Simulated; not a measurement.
# BaNd2IrO5, r2SCAN: a self-consistent calculation at fixed positions

Program: an electronic-structure code (development build), plane waves with its own PAW datasets. The cell is a slab in vacuum. It was generated, and needn't be a real material.

## Input

Lengths are in Å, energies in eV and positions fractional. Keys for the starting density, mixing and convergence are left out.

```yaml
crystal:
  lattice:
    - [6.907181, 0.0, 0.0]
    - [1.608128, 6.996515, 0.0]
    - [0.0, 0.0, 10.482803]
  atoms:
    - { symbol: Ba, position: [0.05247, 0.910834, 0.066041] }
    - { symbol: Nd, position: [0.499689, 0.179338, 0.091427] }
    - { symbol: Nd, position: [0.647652, 0.634889, 0.051249] }
    - { symbol: Ir, position: [0.062442, 0.408082, 0.072321] }
    - { symbol: O, position: [0.79348, 0.289302, 0.09187] }
    - { symbol: O, position: [0.900843, 0.614236, 0.227592] }
    - { symbol: O, position: [0.340846, 0.518609, 0.061399] }
    - { symbol: O, position: [0.468298, 0.831084, 0.191372] }
    - { symbol: O, position: [0.188566, 0.222186, 0.230246] }
kpoints:
  mp_grid: { grid: [3, 3, 1], shift: [0.5, 0.5, 0.0] }
magnetization:
  spin_polarized: false
scf:
  occupations: { method: fermi_dirac }
  lower_state_search: standard
hamiltonian:
  pseudopotentials: { kind: paw }
  xc: r2scan
basis:
  ecutwfc: 500
```

## Result

- Free energy: -35438.8270 eV per cell, -3937.6474 eV per atom (its zero depends on the PAW datasets)
- Energy extrapolated to zero smearing: -35438.4586 eV per cell
- Valence electrons: 85
- k-points at the start of the run: 5
- Spin: not polarised

Electrons near each atom are the smooth valence density's integral over a sphere (radii in Å: Ba 1.40, Nd 1.40, Ir 1.40, O 0.95). The spheres may overlap, only waves up to 11 Å⁻¹ are summed, and the values aren't ionic charges.

| Atom | Electrons |
|---|---|
| Ba 1 | 7.28 |
| Nd 2 | 11.43 |
| Nd 3 | 11.55 |
| Ir 4 | 15.61 |
| O 5 | 5.58 |
| O 6 | 5.38 |
| O 7 | 5.55 |
| O 8 | 5.49 |
| O 9 | 5.41 |

Long-wave Fourier components of the smooth valence density, as its integral over the cell times exp(-iG·r), in electrons:

| h k l | d, Å | Re | Im |
|---|---|---|---|
| 0 0 1 | 10.483 | 59.5 | -45.0 |
| 0 1 0 | 6.997 | -16.9 | -7.76 |
| 1 0 0 | 6.732 | 2.48 | -1.64 |
| 0 1 1 | 5.819 | -18.8 | -0.48 |
| 0 1 -1 | 5.819 | -9.95 | -12.9 |
| 1 0 1 | 5.664 | -2.25 | -0.96 |
| 1 0 -1 | 5.664 | 2.59 | 2.37 |
| 1 1 0 | 5.506 | -18.0 | -8.45 |
| 0 0 2 | 5.241 | 17.1 | -47.4 |
| 1 1 1 | 4.875 | -12.9 | 11.0 |
| 1 1 -1 | 4.875 | -0.53 | -17.4 |
| 1 -1 0 | 4.385 | -1.04 | 2.32 |
| 0 1 2 | 4.195 | -17.9 | 5.02 |
| 0 1 -2 | 4.195 | -1.99 | -12.5 |

This state isn't known to be the ground state.
